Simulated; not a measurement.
# Te3CuZr2, a composed functional: a self-consistent calculation at fixed positions

Program: an electronic-structure code (development build), plane waves with its own PAW datasets. The cell is a known structure type with other elements put in, then strained and with its atoms displaced. It was generated, and needn't be a real material.

## Input

Lengths are in Å, energies in eV and positions fractional. Keys for the starting density, mixing and convergence are left out.

```yaml
crystal:
  lattice:
    - [4.128374, -0.042702, -0.025322]
    - [-0.042702, 4.100779, -0.012661]
    - [-0.055496, -0.027749, 8.958244]
  atoms:
    - { symbol: Te, position: [0.43181, 0.508695, 0.001945] }
    - { symbol: Cu, position: [0.038462, 0.042257, 0.997009] }
    - { symbol: Zr, position: [0.972933, 0.489471, 0.697326] }
    - { symbol: Zr, position: [0.508639, 0.021607, 0.265208] }
    - { symbol: Te, position: [0.997714, 0.5234, 0.35783] }
    - { symbol: Te, position: [0.566324, 0.951011, 0.629442] }
kpoints:
  mp_grid: { grid: [4, 5, 2], shift: [0.5, 0.0, 0.0] }
magnetization:
  spin_polarized: false
scf:
  occupations: { method: fermi_dirac }
  lower_state_search: "off"
hamiltonian:
  pseudopotentials: { kind: paw }
  xc: { exchange: r2scan, correlation: pbe }
basis:
  ecutwfc: 500
```

## Result

- Free energy: -36006.1188 eV per cell, -6001.0198 eV per atom (its zero depends on the PAW datasets)
- Energy extrapolated to zero smearing: -36006.0615 eV per cell
- Valence electrons: 91
- k-points at the start of the run: 20
- Spin: not polarised

Electrons near each atom are the smooth valence density's integral over a sphere (radii in Å: Te 1.40, Cu 1.40, Zr 1.40). The spheres may overlap, only waves up to 11 Å⁻¹ are summed, and the values aren't ionic charges.

| Atom | Electrons |
|---|---|
| Te 1 | 14.16 |
| Cu 2 | 18.37 |
| Zr 3 | 9.90 |
| Zr 4 | 9.80 |
| Te 5 | 14.25 |
| Te 6 | 14.33 |

Long-wave Fourier components of the smooth valence density, as its integral over the cell times exp(-iG·r), in electrons:

| h k l | d, Å | Re | Im |
|---|---|---|---|
| 0 0 1 | 8.958 | 9.13 | -1.16 |
| 0 0 2 | 4.479 | 10.9 | -3.52 |
| 1 0 0 | 4.128 | 6.16 | -2.05 |
| 0 1 0 | 4.100 | 3.63 | 0.07 |
| 1 0 -1 | 3.767 | 7.65 | -10.5 |
| 0 1 -1 | 3.737 | 7.20 | -9.36 |
| 1 0 1 | 3.731 | -0.26 | -13.7 |
| 0 1 1 | 3.719 | 3.91 | -3.99 |
| 1 0 -2 | 3.054 | 0.83 | -22.9 |
| 0 1 -2 | 3.034 | 3.40 | 10.0 |
| 1 0 2 | 3.017 | 9.60 | 5.12 |
| 0 1 2 | 3.015 | 6.63 | -15.4 |
| 0 0 3 | 2.986 | 45.8 | 4.73 |
| 1 -1 0 | 2.940 | -4.72 | 8.13 |

This state isn't known to be the ground state.
